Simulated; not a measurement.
# RbF6BiK2, r2SCAN: a self-consistent calculation at fixed positions

Program: an electronic-structure code (development build), plane waves with its own PAW datasets. The cell is a known structure type with other elements put in, then strained and with its atoms displaced. It was generated, and needn't be a real material.

## Input

Lengths are in Å, energies in eV and positions fractional. Keys for the starting density, mixing and convergence are left out.

```yaml
crystal:
  lattice:
    - [-0.027785, 4.887109, 4.877788]
    - [4.695451, -0.005279, 4.855282]
    - [4.72815, 4.897302, -0.037978]
  atoms:
    - { symbol: Rb, position: [0.498321, 0.496284, 0.506159] }
    - { symbol: F, position: [0.771623, 0.237572, 0.21578] }
    - { symbol: F, position: [0.223658, 0.777695, 0.22346] }
    - { symbol: F, position: [0.227146, 0.774906, 0.762642] }
    - { symbol: F, position: [0.77084, 0.228453, 0.781198] }
    - { symbol: F, position: [0.235863, 0.221449, 0.775661] }
    - { symbol: F, position: [0.773414, 0.757616, 0.237771] }
    - { symbol: Bi, position: [0.000625, 0.00419, 0.997873] }
    - { symbol: K, position: [0.265214, 0.241371, 0.241126] }
    - { symbol: K, position: [0.768786, 0.752725, 0.733836] }
kpoints:
  mp_grid: { grid: [3, 3, 3], shift: [0.0, 0.5, 0.5] }
magnetization:
  spin_polarized: false
scf:
  occupations: { method: fermi_dirac }
  lower_state_search: "off"
hamiltonian:
  pseudopotentials: { kind: paw }
  xc: r2scan
basis:
  ecutwfc: 500
```

## Result

- Free energy: -23642.0090 eV per cell, -2364.2009 eV per atom (its zero depends on the PAW datasets)
- Energy extrapolated to zero smearing: -23642.0090 eV per cell
- Valence electrons: 84
- k-points at the start of the run: 14
- Spin: not polarised

Electrons near each atom are the smooth valence density's integral over a sphere (radii in Å: Rb 1.40, F 0.96, Bi 1.40, K 1.40). The spheres may overlap, only waves up to 11 Å⁻¹ are summed, and the values aren't ionic charges.

| Atom | Electrons |
|---|---|
| Rb 1 | 7.54 |
| F 2 | 6.74 |
| F 3 | 6.72 |
| F 4 | 6.73 |
| F 5 | 6.72 |
| F 6 | 6.72 |
| F 7 | 6.70 |
| Bi 8 | 12.75 |
| K 9 | 7.75 |
| K 10 | 7.75 |

Long-wave Fourier components of the smooth valence density, as its integral over the cell times exp(-iG·r), in electrons:

| h k l | d, Å | Re | Im |
|---|---|---|---|
| 0 0 1 | 5.612 | 10.5 | 0.41 |
| 1 0 0 | 5.597 | 10.5 | -0.13 |
| 0 1 0 | 5.561 | 10.5 | -0.40 |
| 1 1 1 | 5.554 | 10.0 | -0.11 |
| 1 0 1 | 4.895 | 17.8 | 0.28 |
| 1 1 0 | 4.885 | 17.5 | 0.14 |
| 0 1 1 | 4.725 | 17.5 | -2.03 |
| 0 1 -1 | 3.463 | 14.1 | -3.19 |
| 2 1 1 | 3.452 | 14.0 | -0.61 |
| 1 0 -1 | 3.418 | 13.7 | -1.01 |
| 1 1 2 | 3.401 | 14.2 | -0.82 |
| 1 -1 0 | 3.398 | 13.8 | -3.32 |
| 1 2 1 | 3.375 | 13.5 | -1.20 |
| 1 1 -1 | 2.950 | 4.43 | -1.22 |

This state isn't known to be the ground state.
